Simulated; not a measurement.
# LuSn2, PBE: a self-consistent calculation at fixed positions

Program: an electronic-structure code (development build), plane waves with its own PAW datasets. The cell is a known structure type with other elements put in, at an estimated volume. It was generated, and needn't be a real material.

## Input

Lengths are in Å, energies in eV and positions fractional. Keys for the starting density, mixing and convergence are left out.

```yaml
crystal:
  lattice:
    - [0.0, 3.585303, 0.0]
    - [3.585303, 0.0, 0.0]
    - [1.792652, 1.792652, -6.346183]
  atoms:
    - { symbol: Lu, position: [0.0, 0.0, 0.0] }
    - { symbol: Sn, position: [0.333, 0.333, 0.334] }
    - { symbol: Sn, position: [0.667, 0.667, 0.666] }
kpoints:
  mp_grid: { grid: [5, 5, 3], shift: [0.5, 0.5, 0.0] }
magnetization:
  spin_polarized: false
scf:
  occupations: { method: fermi_dirac }
  lower_state_search: "off"
hamiltonian:
  pseudopotentials: { kind: paw }
  xc: pbe
basis:
  ecutwfc: 420
```

## Result

- Free energy: -26781.5957 eV per cell, -8927.1986 eV per atom (its zero depends on the PAW datasets)
- Energy extrapolated to zero smearing: -26781.5630 eV per cell
- Valence electrons: 53
- k-points at the start of the run: 24
- Spin: not polarised

Electrons near each atom are the smooth valence density's integral over a sphere (radii in Å: Lu 1.40, Sn 1.40). The spheres may overlap, only waves up to 11 Å⁻¹ are summed, and the values aren't ionic charges.

| Atom | Electrons |
|---|---|
| Lu 1 | 22.80 |
| Sn 2 | 12.18 |
| Sn 3 | 12.18 |

Long-wave Fourier components of the smooth valence density, as the integral over the cell of the density times exp(-iG·r), in electrons:

| h k l | d, Å | Re | Im |
|---|---|---|---|
| 0 0 1 | 6.346 | 10.3 | 0.00 |
| 0 1 0 | 3.450 | 9.36 | 0.00 |
| 0 1 1 | 3.450 | 9.36 | 0.00 |
| 1 0 0 | 3.450 | 9.36 | 0.00 |
| 1 0 1 | 3.450 | 9.36 | 0.00 |
| 0 0 2 | 3.173 | 9.27 | 0.00 |
| 0 1 -1 | 2.735 | 31.1 | 0.00 |
| 0 1 2 | 2.735 | 31.1 | 0.00 |
| 1 0 2 | 2.735 | 31.1 | 0.00 |
| 1 0 -1 | 2.735 | 31.1 | 0.00 |
| 1 1 1 | 2.535 | 29.1 | 0.00 |
| 1 -1 0 | 2.535 | 29.1 | 0.00 |
| 1 -1 1 | 2.354 | 8.09 | 0.00 |
| 1 1 0 | 2.354 | 8.09 | 0.00 |

This state isn't known to be the ground state.
